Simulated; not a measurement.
# Sr2Cu3S2O2, a composed functional +U: a self-consistent calculation at fixed positions

Program: an electronic-structure code (development build), plane waves with its own PAW datasets. The cell is strained, with displaced atoms. It was generated, and needn't be a real material.

## Input

Lengths are in Å, energies in eV and positions fractional. Keys for the starting density, mixing and convergence are left out.

```yaml
crystal:
  lattice:
    - [0.02689, 3.969019, 0.063717]
    - [3.884116, 0.02689, -0.045428]
    - [2.061062, 1.849898, -8.998747]
  atoms:
    - { symbol: Sr, position: [0.590155, 0.602962, 0.819498] }
    - { symbol: Sr, position: [0.417778, 0.401527, 0.181946] }
    - { symbol: Cu, position: [0.982765, 0.997093, 0.99464] }
    - { symbol: S, position: [0.193545, 0.175604, 0.654253] }
    - { symbol: S, position: [0.79962, 0.845384, 0.339109] }
    - { symbol: Cu, position: [0.269641, 0.734066, 0.499587] }
    - { symbol: Cu, position: [0.752923, 0.231626, 0.493719] }
    - { symbol: O, position: [0.020617, 0.516063, 0.003849] }
    - { symbol: O, position: [0.490465, 0.970553, 0.996011] }
kpoints:
  mp_grid: { grid: [5, 5, 2], shift: [0.0, 0.5, 0.5] }
magnetization:
  spin_polarized: false
scf:
  occupations: { method: fermi_dirac, width: 0.0115 }
  lower_state_search: "off"
hamiltonian:
  pseudopotentials: { kind: paw }
  xc:
    exchange: { pbe: { weight: 1.0, kappa: 1.096, mu: 0.1812 } }
    correlation: pbe
  hubbard: { projectors: atomic, sites: [{ species: Cu, l: d, u_eff: 6.87 }] }
basis:
  ecutwfc: 420
```

## Result

- Free energy: -29806.5101 eV per cell, -3311.8345 eV per atom (its zero depends on the PAW datasets)
- Energy extrapolated to zero smearing: -29806.5096 eV per cell
- Valence electrons: 101
- k-points at the start of the run: 25
- Spin: not polarised

Electrons near each atom are the smooth valence density's integral over a sphere (radii in Å: Sr 1.40, Cu 1.40, S 1.32, O 0.95). The spheres may overlap, only waves up to 11 Å⁻¹ are summed, and the values aren't ionic charges.

| Atom | Electrons |
|---|---|
| Sr 1 | 8.14 |
| Sr 2 | 8.12 |
| Cu 3 | 19.16 |
| S 4 | 5.44 |
| S 5 | 5.46 |
| Cu 6 | 18.68 |
| Cu 7 | 18.66 |
| O 8 | 5.66 |
| O 9 | 5.66 |

Eigenvalues of the Hubbard occupation matrices (for one spin):

- Cu 3 3d: 0.87 0.99 1.00 1.00 1.00
- Cu 6 3d: 0.99 0.99 0.99 0.99 0.99
- Cu 7 3d: 0.99 0.99 0.99 0.99 0.99

Long-wave Fourier components of the smooth valence density, as its integral over the cell times exp(-iG·r), in electrons:

| h k l | d, Å | Re | Im |
|---|---|---|---|
| 0 0 1 | 9.002 | -5.21 | -0.31 |
| 0 0 2 | 4.501 | 48.6 | 2.47 |
| 1 0 0 | 3.901 | 6.23 | 1.20 |
| 1 0 1 | 3.848 | 12.6 | 1.41 |
| 0 1 1 | 3.814 | 7.78 | 2.46 |
| 0 1 0 | 3.777 | 10.2 | 1.64 |
| 1 0 -1 | 3.360 | 11.2 | 0.33 |
| 0 1 2 | 3.296 | 10.9 | 3.46 |
| 1 0 2 | 3.261 | 7.70 | 0.90 |
| 0 1 -1 | 3.225 | 11.3 | 1.40 |
| 0 0 3 | 3.001 | -9.46 | 0.09 |
| 1 1 1 | 2.795 | -9.45 | 0.06 |
| 1 -1 0 | 2.755 | -9.46 | 7.24 |
| 1 0 -2 | 2.711 | 24.2 | 0.05 |

This state isn't known to be the ground state.
